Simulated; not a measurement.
# V, PBE: a self-consistent calculation at fixed positions

Program: an electronic-structure code (development build), plane waves with its own PAW datasets. The cell is a known structure type with other elements put in, then strained and with its atoms displaced. It was generated, and needn't be a real material.

## Input

Lengths are in Å, energies in eV and positions fractional. Keys for the starting density, mixing and convergence are left out.

```yaml
crystal:
  lattice:
    - [-0.016495, 2.741623, 0.016963]
    - [2.700969, -0.016495, -0.006221]
    - [1.346967, 1.349667, -2.026232]
  atoms:
    - { symbol: V, position: [0.029025, 0.940039, 0.019466] }
kpoints:
  mp_grid: { grid: [8, 8, 9], shift: [0.0, 0.0, 0.5] }
magnetization:
  spin_polarized: false
scf:
  occupations: { method: fermi_dirac }
  lower_state_search: "off"
hamiltonian:
  pseudopotentials: { kind: paw }
  xc: pbe
basis:
  ecutwfc: 420
```

## Result

- Free energy: -2912.1673 eV per cell, -2912.1673 eV per atom (its zero depends on the PAW datasets)
- Energy extrapolated to zero smearing: -2912.1349 eV per cell
- Valence electrons: 13
- k-points at the start of the run: 290
- Spin: not polarised

Electrons near each atom are the smooth valence density's integral over a sphere (radii in Å: V 1.40). The spheres may overlap, only waves up to 11 Å⁻¹ are summed, and the values aren't ionic charges.

| Atom | Electrons |
|---|---|
| V 1 | 12.24 |

Long-wave Fourier components of the smooth valence density, as its integral over the cell times exp(-iG·r), in electrons:

| h k l | d, Å | Re | Im |
|---|---|---|---|
| 1 0 0 | 2.286 | 6.43 | -1.19 |
| 1 0 1 | 2.259 | 6.16 | -1.94 |
| 0 1 1 | 2.254 | 6.23 | 1.62 |
| 0 1 0 | 2.244 | 5.96 | 2.36 |
| 0 0 1 | 2.031 | 5.70 | -0.70 |
| 1 -1 0 | 1.936 | 4.60 | -2.88 |
| 1 1 1 | 1.912 | 5.34 | 0.39 |
| 1 -1 -1 | 1.410 | 3.03 | -1.42 |
| 1 1 0 | 1.396 | 3.23 | 0.64 |
| 1 -1 1 | 1.393 | 2.54 | -2.06 |
| 1 1 2 | 1.389 | 3.25 | -0.16 |
| 2 0 1 | 1.371 | 2.82 | -1.49 |
| 0 2 1 | 1.350 | 2.49 | 1.82 |
| 1 0 -1 | 1.220 | 2.34 | -0.14 |

This state isn't known to be the ground state.
